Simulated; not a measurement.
# U2O8Mg2, a composed functional: a self-consistent calculation at fixed positions

Program: an electronic-structure code (development build), plane waves with its own PAW datasets. The cell matches entry 2311029 of the Crystallography Open Database, at 1.000 times its volume per atom.

## Input

Lengths are in Å, energies in eV and positions fractional. Keys for the starting density, mixing and convergence are left out.

```yaml
crystal:
  lattice:
    - [-3.26, 3.2975, 3.462]
    - [3.26, -3.2975, 3.462]
    - [3.26, 3.2975, -3.462]
  atoms:
    - { symbol: U, position: [0.2722, 0.25, 0.0222] }
    - { symbol: U, position: [0.7278, 0.75, 0.9778] }
    - { symbol: O, position: [0.272, 0.545, 0.317] }
    - { symbol: O, position: [0.728, 0.455, 0.683] }
    - { symbol: O, position: [0.728, 0.045, 0.273] }
    - { symbol: O, position: [0.272, 0.955, 0.727] }
    - { symbol: O, position: [0.188, 0.988, 0.2] }
    - { symbol: O, position: [0.288, 0.488, 0.8] }
    - { symbol: O, position: [0.812, 0.012, 0.8] }
    - { symbol: O, position: [0.712, 0.512, 0.2] }
    - { symbol: Mg, position: [0.5, 0.0, 0.5] }
    - { symbol: Mg, position: [0.0, 0.5, 0.5] }
kpoints:
  mp_grid: { grid: [4, 4, 4], shift: [0.5, 0.5, 0.5] }
magnetization:
  spin_polarized: false
scf:
  occupations: { method: fermi_dirac }
  lower_state_search: "off"
hamiltonian:
  pseudopotentials: { kind: paw }
  xc:
    exchange: { pbe: { weight: 1.0, kappa: 0.667, mu: 0.1417 } }
    correlation: pbe
basis:
  ecutwfc: 420
```

## Result

- Free energy: -36174.4655 eV per cell, -3014.5388 eV per atom (its zero depends on the PAW datasets)
- Energy extrapolated to zero smearing: -36174.4654 eV per cell
- Valence electrons: 96
- k-points at the start of the run: 17
- Spin: not polarised

Electrons near each atom are the smooth valence density's integral over a sphere (radii in Å: U 1.40, O 0.95, Mg 1.40). The spheres may overlap, only waves up to 11 Å⁻¹ are summed, and the values aren't ionic charges.

| Atom | Electrons |
|---|---|
| U 1 | 11.68 |
| U 2 | 11.68 |
| O 3 | 5.77 |
| O 4 | 5.77 |
| O 5 | 5.77 |
| O 6 | 5.77 |
| O 7 | 5.73 |
| O 8 | 5.73 |
| O 9 | 5.73 |
| O 10 | 5.73 |
| Mg 11 | 9.51 |
| Mg 12 | 9.51 |

Long-wave Fourier components of the smooth valence density, as the integral over the cell of the density times exp(-iG·r), in electrons:

| h k l | d, Å | Re | Im |
|---|---|---|---|
| 0 1 -1 | 4.775 | 3.97 | 0.00 |
| 1 0 0 | 4.775 | -3.97 | 0.00 |
| 0 0 1 | 4.637 | 2.04 | 0.00 |
| 1 -1 0 | 4.637 | 2.04 | 0.00 |
| 1 1 -1 | 3.462 | 1.66 | 0.00 |
| 1 -1 1 | 3.297 | 29.4 | 0.00 |
| 1 -1 -1 | 3.260 | 29.7 | 0.00 |
| 0 2 -1 | 2.774 | -13.1 | 0.00 |
| 1 1 0 | 2.774 | -13.1 | 0.00 |
| 1 1 -2 | 2.774 | -13.1 | 0.00 |
| 2 0 -1 | 2.774 | -13.1 | 0.00 |
| 0 1 -2 | 2.708 | 0.50 | 0.00 |
| 1 0 1 | 2.708 | -0.50 | 0.00 |
| 1 -2 1 | 2.708 | 0.50 | 0.00 |

This state isn't known to be the ground state.
